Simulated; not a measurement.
# B4P2Fe10, PBE: a self-consistent calculation at fixed positions

Program: an electronic-structure code (development build), plane waves with its own PAW datasets. The cell is disordered. It was generated, and needn't be a real material.

## Input

Lengths are in Å, energies in eV and positions fractional. Keys for the starting density, mixing and convergence are left out.

```yaml
crystal:
  lattice:
    - [5.565519, 0.819579, -0.087192]
    - [0.643834, 5.698111, 0.944807]
    - [-0.30554, 0.220936, 5.500841]
  atoms:
    - { symbol: B, position: [0.025264, 0.04446, 0.987328] }
    - { symbol: B, position: [0.729586, 0.95571, 0.669469] }
    - { symbol: B, position: [0.708578, 0.395778, 0.507133] }
    - { symbol: B, position: [0.971183, 0.662869, 0.464253] }
    - { symbol: P, position: [0.411906, 0.912339, 0.405556] }
    - { symbol: P, position: [0.512913, 0.535851, 0.183769] }
    - { symbol: Fe, position: [0.949876, 0.390393, 0.235058] }
    - { symbol: Fe, position: [0.04438, 0.063273, 0.588254] }
    - { symbol: Fe, position: [0.305007, 0.332357, 0.554241] }
    - { symbol: Fe, position: [0.682596, 0.134287, 0.303461] }
    - { symbol: Fe, position: [0.426988, 0.8965, 0.841233] }
    - { symbol: Fe, position: [0.80626, 0.813454, 0.093491] }
    - { symbol: Fe, position: [0.654531, 0.22746, 0.863263] }
    - { symbol: Fe, position: [0.17864, 0.624135, 0.847469] }
    - { symbol: Fe, position: [0.299298, 0.209264, 0.061259] }
    - { symbol: Fe, position: [0.771856, 0.589833, 0.774061] }
kpoints:
  mp_grid: { grid: [4, 4, 4], shift: [0.5, 0.5, 0.0] }
magnetization:
  spin_polarized: false
scf:
  occupations: { method: fermi_dirac }
  lower_state_search: "off"
hamiltonian:
  pseudopotentials: { kind: paw }
  xc: pbe
total_charge: -2
basis:
  ecutwfc: 420
```

## Result

- Free energy: -46902.5363 eV per cell, -2931.4085 eV per atom (its zero depends on the PAW datasets)
- Energy extrapolated to zero smearing: -46902.1550 eV per cell
- Valence electrons: 184
- k-points at the start of the run: 32
- Spin: not polarised

Electrons near each atom are the smooth valence density's integral over a sphere (radii in Å: B 1.15, P 1.39, Fe 1.40). The spheres may overlap, only waves up to 11 Å⁻¹ are summed, and the values aren't ionic charges.

| Atom | Electrons |
|---|---|
| B 1 | 2.86 |
| B 2 | 3.23 |
| B 3 | 3.23 |
| B 4 | 2.76 |
| P 5 | 4.97 |
| P 6 | 5.21 |
| Fe 7 | 16.48 |
| Fe 8 | 16.44 |
| Fe 9 | 16.02 |
| Fe 10 | 16.91 |
| Fe 11 | 16.59 |
| Fe 12 | 16.54 |
| Fe 13 | 16.68 |
| Fe 14 | 16.07 |
| Fe 15 | 16.51 |
| Fe 16 | 16.49 |

Long-wave Fourier components of the smooth valence density, as its integral over the cell times exp(-iG·r), in electrons:

| h k l | d, Å | Re | Im |
|---|---|---|---|
| 0 1 0 | 5.491 | 5.95 | -22.9 |
| 1 0 0 | 5.409 | 1.57 | 9.67 |
| 0 0 1 | 5.369 | 18.6 | 16.4 |
| 1 1 0 | 4.504 | -21.0 | 9.90 |
| 0 1 1 | 4.343 | -19.9 | 12.8 |
| 1 0 -1 | 4.060 | -24.5 | 15.7 |
| 1 0 1 | 3.602 | 4.85 | -2.35 |
| 1 1 1 | 3.596 | -8.45 | 15.4 |
| 0 1 -1 | 3.477 | 17.9 | 18.6 |
| 1 -1 0 | 3.422 | -5.22 | -5.39 |
| 1 1 -1 | 3.322 | -20.5 | -4.68 |
| 1 -1 -1 | 3.210 | -25.5 | -7.69 |
| 1 2 0 | 2.766 | 21.4 | -8.04 |
| 0 2 0 | 2.745 | -13.2 | -8.70 |

This state isn't known to be the ground state.
